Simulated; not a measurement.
# Na2N2O6, r2SCAN: a self-consistent calculation at fixed positions

Program: an electronic-structure code (development build), plane waves with its own PAW datasets. The cell matches entry 9007563 of the Crystallography Open Database, at 0.994 times its volume per atom.

## Input

Lengths are in Å, energies in eV and positions fractional. Keys for the starting density, mixing and convergence are left out.

```yaml
crystal:
  lattice:
    - [2.5331324, 1.46250103, 5.69792635]
    - [-2.5331324, 1.46250103, 5.69792635]
    - [0.0, -2.92501203, 5.69792635]
  atoms:
    - { symbol: Na, position: [0.0, 0.0, 0.0] }
    - { symbol: Na, position: [0.5, 0.5, 0.5] }
    - { symbol: "N", position: [0.25, 0.25, 0.25] }
    - { symbol: "N", position: [0.75, 0.75, 0.75] }
    - { symbol: O, position: [0.4966, 0.0034, 0.25] }
    - { symbol: O, position: [0.25, 0.4966, 0.0034] }
    - { symbol: O, position: [0.0034, 0.25, 0.4966] }
    - { symbol: O, position: [0.5034, 0.9966, 0.75] }
    - { symbol: O, position: [0.75, 0.5034, 0.9966] }
    - { symbol: O, position: [0.9966, 0.75, 0.5034] }
kpoints:
  mp_grid: { grid: [4, 4, 4], shift: [0.0, 0.0, 0.0] }
magnetization:
  spin_polarized: false
scf:
  occupations: { method: gaussian, width: 0.0295 }
  lower_state_search: "off"
hamiltonian:
  pseudopotentials: { kind: paw }
  xc: r2scan
basis:
  ecutwfc: 500
```

## Result

- Free energy: -7152.7379 eV per cell, -715.2738 eV per atom (its zero depends on the PAW datasets)
- Energy extrapolated to zero smearing: -7152.7379 eV per cell
- Valence electrons: 64
- k-points at the start of the run: 13
- Spin: not polarised

Electrons near each atom are the smooth valence density's integral over a sphere (radii in Å: Na 1.40, N 1.02, O 0.95). The spheres may overlap, only waves up to 11 Å⁻¹ are summed, and the values aren't ionic charges.

| Atom | Electrons |
|---|---|
| Na 1 | 8.31 |
| Na 2 | 8.31 |
| N 3 | 6.77 |
| N 4 | 6.77 |
| O 5 | 6.02 |
| O 6 | 6.02 |
| O 7 | 6.02 |
| O 8 | 6.02 |
| O 9 | 6.02 |
| O 10 | 6.02 |

Long-wave Fourier components of the smooth valence density, as its integral over the cell times exp(-iG·r), in electrons:

| h k l | d, Å | Re | Im |
|---|---|---|---|
| 0 1 1 | 3.903 | -2.82 | 0.00 |
| 1 1 0 | 3.903 | -2.82 | 0.00 |
| 1 0 1 | 3.903 | -2.82 | 0.00 |
| 1 2 1 | 3.061 | 28.6 | 0.00 |
| 1 1 2 | 3.061 | 28.6 | 0.00 |
| 2 1 1 | 3.061 | 28.6 | 0.00 |
| 2 2 2 | 2.849 | -18.4 | 0.00 |
| 0 1 -1 | 2.533 | 9.64 | 0.00 |
| 1 0 -1 | 2.533 | 9.64 | 0.00 |
| 1 -1 0 | 2.533 | 9.64 | 0.00 |
| 0 2 1 | 2.315 | 14.0 | 0.00 |
| 0 1 2 | 2.315 | -14.0 | 0.00 |
| 1 2 0 | 2.315 | -14.0 | 0.00 |
| 1 0 2 | 2.315 | 14.0 | 0.00 |

This state isn't known to be the ground state.
